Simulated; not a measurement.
# Sr2Au4Ge4, a composed functional: a self-consistent calculation at fixed positions

Program: an electronic-structure code (development build), plane waves with its own PAW datasets. The cell is a known structure type with other elements put in, then strained and with its atoms displaced. It was generated, and needn't be a real material.

## Input

Lengths are in Å, energies in eV and positions fractional. Keys for the starting density, mixing and convergence are left out.

```yaml
crystal:
  lattice:
    - [4.408709, -0.02252, 0.011824]
    - [-0.02252, 4.364245, -0.009518]
    - [0.027658, -0.022265, 10.473224]
  atoms:
    - { symbol: Sr, position: [0.150886, 0.292559, 0.731633] }
    - { symbol: Sr, position: [0.780948, 0.746246, 0.237154] }
    - { symbol: Au, position: [0.237692, 0.259178, 0.110054] }
    - { symbol: Au, position: [0.791442, 0.769322, 0.875396] }
    - { symbol: Au, position: [0.796923, 0.186, 0.483704] }
    - { symbol: Au, position: [0.217219, 0.720094, 0.453053] }
    - { symbol: Ge, position: [0.260613, 0.294185, 0.385894] }
    - { symbol: Ge, position: [0.674671, 0.734552, 0.634222] }
    - { symbol: Ge, position: [0.7723, 0.272863, 0.01881] }
    - { symbol: Ge, position: [0.295262, 0.734875, 0.97655] }
kpoints:
  mp_grid: { grid: [4, 4, 2], shift: [0.5, 0.5, 0.0] }
magnetization:
  spin_polarized: false
scf:
  occupations: { method: fermi_dirac }
  lower_state_search: "off"
hamiltonian:
  pseudopotentials: { kind: paw }
  xc: { exchange: r2scan, correlation: pbe }
basis:
  ecutwfc: 500
```

## Result

- Free energy: -76965.9810 eV per cell, -7696.5981 eV per atom (its zero depends on the PAW datasets)
- Energy extrapolated to zero smearing: -76965.9291 eV per cell
- Valence electrons: 152
- k-points at the start of the run: 16
- Spin: not polarised

Electrons near each atom are the smooth valence density's integral over a sphere (radii in Å: Sr 1.40, Au 1.40, Ge 1.40). The spheres may overlap, only waves up to 11 Å⁻¹ are summed, and the values aren't ionic charges.

| Atom | Electrons |
|---|---|
| Sr 1 | 8.10 |
| Sr 2 | 8.09 |
| Au 3 | 18.19 |
| Au 4 | 18.17 |
| Au 5 | 18.10 |
| Au 6 | 18.41 |
| Ge 7 | 14.16 |
| Ge 8 | 12.97 |
| Ge 9 | 13.32 |
| Ge 10 | 13.21 |

Long-wave Fourier components of the smooth valence density, as its integral over the cell times exp(-iG·r), in electrons:

| h k l | d, Å | Re | Im |
|---|---|---|---|
| 0 0 1 | 10.473 | -1.35 | -4.35 |
| 0 0 2 | 5.237 | 41.2 | 10.2 |
| 1 0 0 | 4.409 | 10.0 | -0.54 |
| 0 1 0 | 4.364 | -4.91 | 1.56 |
| 1 0 1 | 4.071 | -24.0 | 0.90 |
| 1 0 -1 | 4.056 | 21.2 | 2.73 |
| 0 1 -1 | 4.034 | 20.9 | -1.11 |
| 0 1 1 | 4.022 | -24.5 | 2.31 |
| 0 0 3 | 3.491 | -2.33 | -18.1 |
| 1 0 2 | 3.381 | 4.95 | 2.86 |
| 1 0 -2 | 3.364 | -2.73 | -10.2 |
| 0 1 -2 | 3.360 | 17.3 | -6.92 |
| 0 1 2 | 3.345 | -14.0 | -5.74 |
| 1 -1 0 | 3.118 | 9.97 | 19.6 |

This state isn't known to be the ground state.
